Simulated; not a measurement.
# PdLi2F2, PBEsol with spin-orbit coupling: a self-consistent calculation at fixed positions

Program: an electronic-structure code (development build), plane waves with its own PAW datasets. The cell is a known structure type with other elements put in, at an estimated volume. It was generated, and needn't be a real material.

## Input

Lengths are in Å, energies in eV and positions fractional. Keys for the starting density, mixing and convergence are left out.

```yaml
crystal:
  lattice:
    - [0.0, 3.085382, 0.0]
    - [3.878766, 0.0, 0.0]
    - [1.939383, 1.542691, -4.850532]
  atoms:
    - { symbol: Pd, position: [0.0, 0.0, 0.0] }
    - { symbol: Li, position: [0.265, 0.265, 0.47] }
    - { symbol: Li, position: [0.735, 0.735, 0.53] }
    - { symbol: F, position: [0.643, 0.143, 0.714] }
    - { symbol: F, position: [0.357, 0.857, 0.286] }
kpoints:
  mp_grid: { grid: [6, 5, 4], shift: [0.5, 0.5, 0.0] }
magnetization:
  noncollinear: true
  spin_orbit: true
scf:
  occupations: { method: gaussian, width: 0.0286 }
hamiltonian:
  pseudopotentials: { kind: paw_fr }
  xc: pbesol
basis:
  ecutwfc: 420
```

## Result

- Free energy: -8915.4483 eV per cell, -1783.0897 eV per atom (its zero depends on the PAW datasets)
- Energy extrapolated to zero smearing: -8915.4471 eV per cell
- Valence electrons: 38
- k-points at the start of the run: 60
- Spin: spinor wavefunctions, with every site's spin moment under 0.01 μB

Electrons near each atom are the smooth valence density's integral over a sphere (radii in Å: Pd 1.40, Li 1.40, F 0.96). The spheres may overlap, only waves up to 11 Å⁻¹ are summed, and the values aren't ionic charges.

| Atom | Electrons |
|---|---|
| Pd 1 | 17.54 |
| Li 2 | 3.32 |
| Li 3 | 3.32 |
| F 4 | 6.76 |
| F 5 | 6.76 |

Long-wave Fourier components of the smooth valence density, as its integral over the cell times exp(-iG·r), in electrons:

| h k l | d, Å | Re | Im |
|---|---|---|---|
| 0 0 1 | 4.851 | 7.80 | 0.00 |
| 0 1 0 | 3.602 | 20.1 | 0.00 |
| 0 1 1 | 3.602 | 20.1 | 0.00 |
| 1 0 0 | 2.940 | 4.67 | 0.00 |
| 1 0 1 | 2.940 | 4.67 | 0.00 |
| 0 1 2 | 2.484 | 1.92 | 0.00 |
| 0 1 -1 | 2.484 | 1.92 | 0.00 |
| 0 0 2 | 2.425 | 4.23 | 0.00 |
| 1 1 1 | 2.415 | 3.45 | 0.00 |
| 1 -1 0 | 2.415 | 3.45 | 0.00 |
| 1 0 2 | 2.232 | 17.7 | 0.00 |
| 1 0 -1 | 2.232 | 17.7 | 0.00 |
| 1 1 0 | 2.162 | 7.31 | 0.00 |
| 1 1 2 | 2.162 | 7.31 | 0.00 |

A later search on this cell and these settings reached a state 1.7 meV per atom lower, so the state above isn't the ground state.
